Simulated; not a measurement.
# Si2Cu4Mg2Se8O6Na4K2B2, r2SCAN +U: a self-consistent calculation at fixed positions

Program: an electronic-structure code (development build), plane waves with its own PAW datasets. The cell is a stack of two films. It was generated, and needn't be a real material.

## Input

Lengths are in Å, energies in eV and positions fractional. Keys for the starting density, mixing and convergence are left out.

```yaml
crystal:
  lattice:
    - [6.110247, 0.023354, -0.146536]
    - [0.031181, 8.270115, 0.147657]
    - [-0.282991, 0.213577, 12.122116]
  atoms:
    - { symbol: Si, position: [0.883797, 0.596733, 0.200228] }
    - { symbol: Si, position: [0.345863, 0.091217, 0.411154] }
    - { symbol: Cu, position: [0.376955, 0.851294, 0.102461] }
    - { symbol: Cu, position: [0.85568, 0.845379, 0.520743] }
    - { symbol: Cu, position: [0.362291, 0.341437, 0.106748] }
    - { symbol: Cu, position: [0.865303, 0.362804, 0.494707] }
    - { symbol: Mg, position: [0.385918, 0.589236, 0.412577] }
    - { symbol: Mg, position: [0.852686, 0.105863, 0.218018] }
    - { symbol: Se, position: [0.013071, 0.822902, 0.091857] }
    - { symbol: Se, position: [0.507814, 0.892564, 0.52331] }
    - { symbol: Se, position: [0.007908, 0.363677, 0.094425] }
    - { symbol: Se, position: [0.518853, 0.320443, 0.525505] }
    - { symbol: Se, position: [0.532228, 0.613113, 0.180021] }
    - { symbol: Se, position: [0.045386, 0.108287, 0.425016] }
    - { symbol: Se, position: [0.006641, 0.610001, 0.395415] }
    - { symbol: Se, position: [0.49188, 0.09961, 0.218639] }
    - { symbol: O, position: [0.17517, 0.766165, 0.924626] }
    - { symbol: O, position: [0.677024, 0.995711, 0.720545] }
    - { symbol: Na, position: [0.210415, 0.303876, 0.792731] }
    - { symbol: Na, position: [0.188315, 0.046608, 0.952553] }
    - { symbol: Na, position: [0.692001, 0.711607, 0.709289] }
    - { symbol: Na, position: [0.704458, 0.417903, 0.877969] }
    - { symbol: O, position: [0.402688, 0.568798, 0.801384] }
    - { symbol: O, position: [0.985747, 0.586883, 0.803833] }
    - { symbol: O, position: [0.471875, 0.148954, 0.864319] }
    - { symbol: O, position: [0.900194, 0.182605, 0.855099] }
    - { symbol: K, position: [0.199064, 0.970732, 0.713041] }
    - { symbol: K, position: [0.704451, 0.789702, 0.942416] }
    - { symbol: B, position: [0.193261, 0.647932, 0.835751] }
    - { symbol: B, position: [0.698296, 0.117632, 0.818513] }
kpoints:
  mp_grid: { grid: [3, 2, 2], shift: [0.5, 0.0, 0.5] }
magnetization:
  spin_polarized: false
scf:
  occupations: { method: gaussian, width: 0.2843 }
  lower_state_search: "off"
hamiltonian:
  pseudopotentials: { kind: paw }
  xc: r2scan
  hubbard:
    projectors: all-electron-ortho-atomic
    sites: [{ species: Cu, l: d, u_eff: 2.56 }]
basis:
  ecutwfc: 500
```

## Result

- Free energy: -88254.6851 eV per cell, -2941.8228 eV per atom (its zero depends on the PAW datasets)
- Energy extrapolated to zero smearing: -88254.6732 eV per cell
- Valence electrons: 328
- k-points at the start of the run: 6
- Spin: not polarised

Electrons near each atom are the smooth valence density's integral over a sphere (radii in Å: Si 1.40, Cu 1.40, Mg 1.40, Se 1.40, O 0.95, Na 1.40, K 1.40, B 1.15). The spheres may overlap, only waves up to 11 Å⁻¹ are summed, and the values aren't ionic charges.

| Atom | Electrons |
|---|---|
| Si 1 | 3.44 |
| Si 2 | 4.15 |
| Cu 3 | 18.62 |
| Cu 4 | 18.45 |
| Cu 5 | 18.53 |
| Cu 6 | 18.52 |
| Mg 7 | 8.90 |
| Mg 8 | 9.04 |
| Se 9 | 15.25 |
| Se 10 | 15.28 |
| Se 11 | 15.16 |
| Se 12 | 15.12 |
| Se 13 | 15.29 |
| Se 14 | 15.56 |
| Se 15 | 15.17 |
| Se 16 | 15.21 |
| O 17 | 5.73 |
| O 18 | 5.63 |
| Na 19 | 8.37 |
| Na 20 | 8.47 |
| Na 21 | 8.36 |
| Na 22 | 8.34 |
| O 23 | 5.71 |
| O 24 | 5.79 |
| O 25 | 5.72 |
| O 26 | 5.81 |
| K 27 | 7.87 |
| K 28 | 7.95 |
| B 29 | 4.30 |
| B 30 | 3.98 |

Eigenvalues of the Hubbard occupation matrices (for one spin):

- Cu 3 3d: 0.98 0.98 0.99 0.99 0.99
- Cu 4 3d: 0.98 0.99 0.99 1.00 1.00
- Cu 5 3d: 0.98 0.98 0.99 0.99 1.00
- Cu 6 3d: 0.98 0.99 0.99 0.99 1.00

Long-wave Fourier components of the smooth valence density, as its integral over the cell times exp(-iG·r), in electrons:

| h k l | d, Å | Re | Im |
|---|---|---|---|
| 0 0 1 | 12.106 | 1.94 | -28.2 |
| 0 1 0 | 8.266 | 10.1 | 3.66 |
| 0 1 1 | 6.943 | -4.63 | 6.93 |
| 0 1 -1 | 6.716 | 1.16 | -1.20 |
| 1 0 0 | 6.105 | -2.48 | -0.06 |
| 0 0 2 | 6.053 | 42.5 | -19.1 |
| 1 0 -1 | 5.558 | 4.58 | -42.8 |
| 1 0 1 | 5.350 | -25.5 | -35.9 |
| 0 1 2 | 4.969 | 14.3 | -7.98 |
| 1 1 0 | 4.932 | -10.9 | -6.89 |
| 1 -1 0 | 4.890 | 3.38 | -5.33 |
| 0 1 -2 | 4.803 | -9.92 | 18.5 |
| 1 -1 -1 | 4.630 | -3.19 | -13.7 |
| 1 1 -1 | 4.595 | 3.76 | 0.17 |

This state isn't known to be the ground state.
